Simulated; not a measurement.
# I4C2H4, r2SCAN: a self-consistent calculation at fixed positions

Program: an electronic-structure code (development build), plane waves with its own PAW datasets. The cell is strained, with displaced atoms. It was generated, and needn't be a real material.

## Input

Lengths are in Å, energies in eV and positions fractional. Keys for the starting density, mixing and convergence are left out.

```yaml
crystal:
  lattice:
    - [-0.013255, -6.729493, 2.433518]
    - [3.797749, 0.004856, 2.426335]
    - [-3.830105, 0.002911, 7.32902]
  atoms:
    - { symbol: I, position: [0.724861, 0.688321, 0.684887] }
    - { symbol: I, position: [0.727925, 0.197222, 0.190395] }
    - { symbol: I, position: [0.26478, 0.052939, 0.056872] }
    - { symbol: I, position: [0.268632, 0.552615, 0.550613] }
    - { symbol: C, position: [0.988731, 0.50377, 0.496458] }
    - { symbol: C, position: [0.007017, 0.99222, 0.997842] }
    - { symbol: H, position: [0.001764, 0.600964, 0.38424] }
    - { symbol: H, position: [0.000602, 0.09712, 0.881206] }
    - { symbol: H, position: [0.995703, 0.270762, 0.494917] }
    - { symbol: H, position: [0.997912, 0.770072, 0.98842] }
kpoints:
  mp_grid: { grid: [3, 4, 3], shift: [0.5, 0.0, 0.5] }
magnetization:
  spin_polarized: false
scf:
  occupations: { method: gaussian, width: 0.1052 }
  lower_state_search: "off"
hamiltonian:
  pseudopotentials: { kind: paw }
  xc: r2scan
basis:
  ecutwfc: 500
```

## Result

- Free energy: -30677.9962 eV per cell, -3067.7996 eV per atom (its zero depends on the PAW datasets)
- Energy extrapolated to zero smearing: -30677.9962 eV per cell
- Valence electrons: 80
- k-points at the start of the run: 19
- Spin: not polarised

Electrons near each atom are the smooth valence density's integral over a sphere (radii in Å: I 1.40, C 1.06, H 0.66). The spheres may overlap, only waves up to 11 Å⁻¹ are summed, and the values aren't ionic charges.

| Atom | Electrons |
|---|---|
| I 1 | 15.10 |
| I 2 | 15.06 |
| I 3 | 15.12 |
| I 4 | 15.07 |
| C 5 | 4.27 |
| C 6 | 4.23 |
| H 7 | 1.03 |
| H 8 | 0.93 |
| H 9 | 0.93 |
| H 10 | 0.96 |

Long-wave Fourier components of the smooth valence density, as its integral over the cell times exp(-iG·r), in electrons:

| h k l | d, Å | Re | Im |
|---|---|---|---|
| 0 0 1 | 7.879 | -0.72 | -0.78 |
| 1 0 0 | 6.731 | 2.97 | -0.04 |
| 1 0 1 | 6.068 | 0.23 | -0.94 |
| 1 0 -1 | 4.509 | 0.73 | -0.35 |
| 0 1 0 | 4.430 | -0.69 | -0.06 |
| 1 1 0 | 4.012 | 0.72 | -1.01 |
| 0 0 2 | 3.939 | 9.08 | -30.7 |
| 1 0 2 | 3.938 | 9.71 | -30.0 |
| 0 1 1 | 3.920 | 8.58 | -30.0 |
| 1 1 1 | 3.915 | 9.24 | -30.7 |
| 0 1 -1 | 3.806 | 53.8 | -0.65 |
| 2 0 1 | 3.485 | 0.62 | -0.17 |
| 1 -1 0 | 3.452 | 0.15 | -0.83 |
| 2 0 0 | 3.366 | -35.4 | -1.69 |

This state isn't known to be the ground state.
